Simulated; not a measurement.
# Te6Ta3, PBE: a self-consistent calculation at fixed positions

Program: an electronic-structure code (development build), plane waves with its own PAW datasets. The cell is strained, with displaced atoms. It was generated, and needn't be a real material.

## Input

Lengths are in Å, energies in eV and positions fractional. Keys for the starting density, mixing and convergence are left out.

```yaml
crystal:
  lattice:
    - [0.021836, 3.655706, -0.010957]
    - [3.081083, -1.829388, 6.677753]
    - [6.478463, 0.059281, -6.666617]
  atoms:
    - { symbol: Te, position: [0.98545, 0.987866, 0.698805] }
    - { symbol: Te, position: [0.992902, 0.00891, 0.30695] }
    - { symbol: Ta, position: [0.652953, 0.27686, 0.287741] }
    - { symbol: Ta, position: [0.367734, 0.72262, 0.709705] }
    - { symbol: Te, position: [0.331415, 0.598854, 0.374712] }
    - { symbol: Te, position: [0.714337, 0.410794, 0.619674] }
    - { symbol: Ta, position: [0.006328, 0.006606, 0.001282] }
    - { symbol: Te, position: [0.662767, 0.299912, 0.018263] }
    - { symbol: Te, position: [0.335004, 0.708039, 0.988088] }
kpoints:
  mp_grid: { grid: [5, 3, 2], shift: [0.5, 0.0, 0.0] }
magnetization:
  spin_polarized: false
scf:
  occupations: { method: fermi_dirac }
  lower_state_search: "off"
hamiltonian:
  pseudopotentials: { kind: paw }
  xc: pbe
basis:
  ecutwfc: 420
```

## Result

- Free energy: -71679.3973 eV per cell, -7964.3775 eV per atom (its zero depends on the PAW datasets)
- Energy extrapolated to zero smearing: -71679.3388 eV per cell
- Valence electrons: 135
- k-points at the start of the run: 16
- Spin: not polarised

Electrons near each atom are the smooth valence density's integral over a sphere (radii in Å: Te 1.40, Ta 1.40). The spheres may overlap, only waves up to 11 Å⁻¹ are summed, and the values aren't ionic charges.

| Atom | Electrons |
|---|---|
| Te 1 | 14.27 |
| Te 2 | 14.23 |
| Ta 3 | 11.25 |
| Ta 4 | 11.25 |
| Te 5 | 14.15 |
| Te 6 | 14.18 |
| Ta 7 | 11.21 |
| Te 8 | 14.30 |
| Te 9 | 14.25 |

Long-wave Fourier components of the smooth valence density, as the integral over the cell of the density times exp(-iG·r), in electrons:

| h k l | d, Å | Re | Im |
|---|---|---|---|
| 0 0 1 | 8.680 | 4.40 | -0.92 |
| 0 1 0 | 6.867 | 4.05 | 0.72 |
| 0 1 -1 | 6.670 | 26.1 | -0.98 |
| 0 1 1 | 4.639 | -2.46 | -0.46 |
| 0 1 -2 | 4.459 | -5.96 | -1.95 |
| 0 0 2 | 4.340 | -1.38 | -0.65 |
| 0 2 -1 | 3.674 | -9.31 | -0.83 |
| 1 0 0 | 3.536 | 0.75 | 2.79 |
| 1 -1 0 | 3.529 | -0.35 | 2.00 |
| 0 2 0 | 3.434 | 4.39 | 0.13 |
| 1 -1 1 | 3.395 | -5.11 | -1.62 |
| 1 0 -1 | 3.369 | -1.72 | -3.46 |
| 0 2 -2 | 3.335 | -33.3 | 0.30 |
| 0 1 2 | 3.190 | -19.5 | 0.65 |

This state isn't known to be the ground state.
